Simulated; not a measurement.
# Cu6S4K2, LDA: a self-consistent calculation at fixed positions

Program: an electronic-structure code (development build), plane waves with its own PAW datasets. The cell matches entry 7221193 of the Crystallography Open Database, at 1.012 times its volume per atom.

## Input

Lengths are in Å, energies in eV and positions fractional. Keys for the starting density, mixing and convergence are left out.

```yaml
crystal:
  lattice:
    - [0.0, 3.961094, 0.0]
    - [7.414755, -1.980547, 0.0]
    - [3.27504, 0.0, -7.532092]
  atoms:
    - { symbol: Cu, position: [0.0606, 0.1212, 0.5979] }
    - { symbol: Cu, position: [0.9394, 0.8788, 0.4021] }
    - { symbol: S, position: [0.1953, 0.3906, 0.3153] }
    - { symbol: S, position: [0.8047, 0.6094, 0.6847] }
    - { symbol: Cu, position: [0.6884, 0.3768, 0.5735] }
    - { symbol: Cu, position: [0.3116, 0.6232, 0.4265] }
    - { symbol: K, position: [0.1346, 0.2692, 0.9567] }
    - { symbol: K, position: [0.8654, 0.7308, 0.0433] }
    - { symbol: Cu, position: [0.5964, 0.1928, 0.3564] }
    - { symbol: Cu, position: [0.4036, 0.8072, 0.6436] }
    - { symbol: S, position: [0.5204, 0.0408, 0.7605] }
    - { symbol: S, position: [0.4796, 0.9592, 0.2395] }
kpoints:
  mp_grid: { grid: [5, 3, 3], shift: [0.0, 0.0, 0.0] }
magnetization:
  spin_polarized: false
scf:
  occupations: { method: fermi_dirac }
  lower_state_search: "off"
hamiltonian:
  pseudopotentials: { kind: paw }
  xc: lda
basis:
  ecutwfc: 420
```

## Result

- Free energy: -45810.4763 eV per cell, -3817.5397 eV per atom (its zero depends on the PAW datasets)
- Energy extrapolated to zero smearing: -45810.4698 eV per cell
- Valence electrons: 156
- k-points at the start of the run: 23
- Spin: not polarised

Electrons near each atom are the smooth valence density's integral over a sphere (radii in Å: Cu 1.40, S 1.32, K 1.40). The spheres may overlap, only waves up to 11 Å⁻¹ are summed, and the values aren't ionic charges.

| Atom | Electrons |
|---|---|
| Cu 1 | 18.68 |
| Cu 2 | 18.68 |
| S 3 | 5.36 |
| S 4 | 5.36 |
| Cu 5 | 18.66 |
| Cu 6 | 18.66 |
| K 7 | 7.86 |
| K 8 | 7.86 |
| Cu 9 | 18.61 |
| Cu 10 | 18.61 |
| S 11 | 5.40 |
| S 12 | 5.40 |

Long-wave Fourier components of the smooth valence density, as its integral over the cell times exp(-iG·r), in electrons:

| h k l | d, Å | Re | Im |
|---|---|---|---|
| 0 0 1 | 7.532 | -72.6 | 0.00 |
| 0 1 0 | 6.800 | 13.1 | 0.00 |
| 0 1 1 | 6.498 | -4.11 | 0.00 |
| 0 1 -1 | 4.271 | -3.98 | 0.00 |
| 0 1 2 | 4.049 | -12.8 | 0.00 |
| 1 0 0 | 3.803 | -5.41 | 0.00 |
| 1 -1 0 | 3.803 | -5.41 | 0.00 |
| 0 0 2 | 3.766 | 20.5 | 0.00 |
| 0 2 1 | 3.701 | -1.61 | 0.00 |
| 1 0 1 | 3.558 | 12.2 | 0.00 |
| 1 -1 -1 | 3.558 | 12.2 | 0.00 |
| 0 2 0 | 3.400 | -24.9 | 0.00 |
| 1 0 -1 | 3.252 | 4.57 | 0.00 |
| 1 -1 1 | 3.252 | 4.57 | 0.00 |

This state isn't known to be the ground state.
